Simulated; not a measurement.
# Tl6Yb2, PBE: a self-consistent calculation at fixed positions

Program: an electronic-structure code (development build), plane waves with its own PAW datasets. The cell matches entry 1527560 of the Crystallography Open Database, at 0.991 times its volume per atom.

## Input

Lengths are in Å, energies in eV and positions fractional. Keys for the starting density, mixing and convergence are left out.

```yaml
crystal:
  lattice:
    - [4.59899044, 4.59899044, 0.0]
    - [4.59899044, -4.59899044, 0.0]
    - [0.0, 0.0, 4.59899044]
  atoms:
    - { symbol: Tl, position: [0.25, 0.75, 0.5] }
    - { symbol: Tl, position: [0.75, 0.25, 0.5] }
    - { symbol: Tl, position: [0.25, 0.25, 0.5] }
    - { symbol: Tl, position: [0.75, 0.75, 0.5] }
    - { symbol: Tl, position: [0.0, 0.5, 0.0] }
    - { symbol: Tl, position: [0.5, 0.0, 0.0] }
    - { symbol: Yb, position: [0.0, 0.0, 0.0] }
    - { symbol: Yb, position: [0.5, 0.5, 0.0] }
kpoints:
  mp_grid: { grid: [3, 3, 4], shift: [0.5, 0.5, 0.5] }
magnetization:
  spin_polarized: true
scf:
  occupations: { method: fermi_dirac }
hamiltonian:
  pseudopotentials: { kind: paw }
  xc: pbe
basis:
  ecutwfc: 420
```

## Result

- Free energy: -96256.0488 eV per cell, -12032.0061 eV per atom (its zero depends on the PAW datasets)
- Energy extrapolated to zero smearing: -96255.9232 eV per cell
- Valence electrons: 126
- k-points at the start of the run: 6
- Spin: collinear, with every site's spin moment under 0.01 μB

Electrons near each atom are the smooth valence density's integral over a sphere (radii in Å: Tl 1.40, Yb 1.40). The spheres may overlap, only waves up to 11 Å⁻¹ are summed, and the values aren't ionic charges.

| Atom | Electrons |
|---|---|
| Tl 1 | 11.38 |
| Tl 2 | 11.38 |
| Tl 3 | 11.38 |
| Tl 4 | 11.38 |
| Tl 5 | 11.39 |
| Tl 6 | 11.39 |
| Yb 7 | 22.06 |
| Yb 8 | 22.06 |

Long-wave Fourier components of the smooth valence density, as its integral over the cell times exp(-iG·r), in electrons:

| h k l | d, Å | Re | Im |
|---|---|---|---|
| 0 0 1 | 4.599 | 20.5 | 0.00 |
| 1 1 0 | 4.599 | 20.5 | 0.00 |
| 1 -1 0 | 4.599 | 20.5 | 0.00 |
| 2 0 0 | 3.252 | 19.3 | 0.00 |
| 0 2 0 | 3.252 | 19.3 | 0.00 |
| 1 1 1 | 3.252 | 19.2 | 0.00 |
| 1 1 -1 | 3.252 | 19.2 | 0.00 |
| 1 -1 1 | 3.252 | 19.2 | 0.00 |
| 1 -1 -1 | 3.252 | 19.2 | 0.00 |
| 0 2 1 | 2.655 | 66.0 | 0.00 |
| 0 2 -1 | 2.655 | 66.0 | 0.00 |
| 2 0 1 | 2.655 | 66.0 | 0.00 |
| 2 0 -1 | 2.655 | 66.0 | 0.00 |
| 0 0 2 | 2.300 | 56.3 | 0.00 |

This state isn't known to be the ground state.
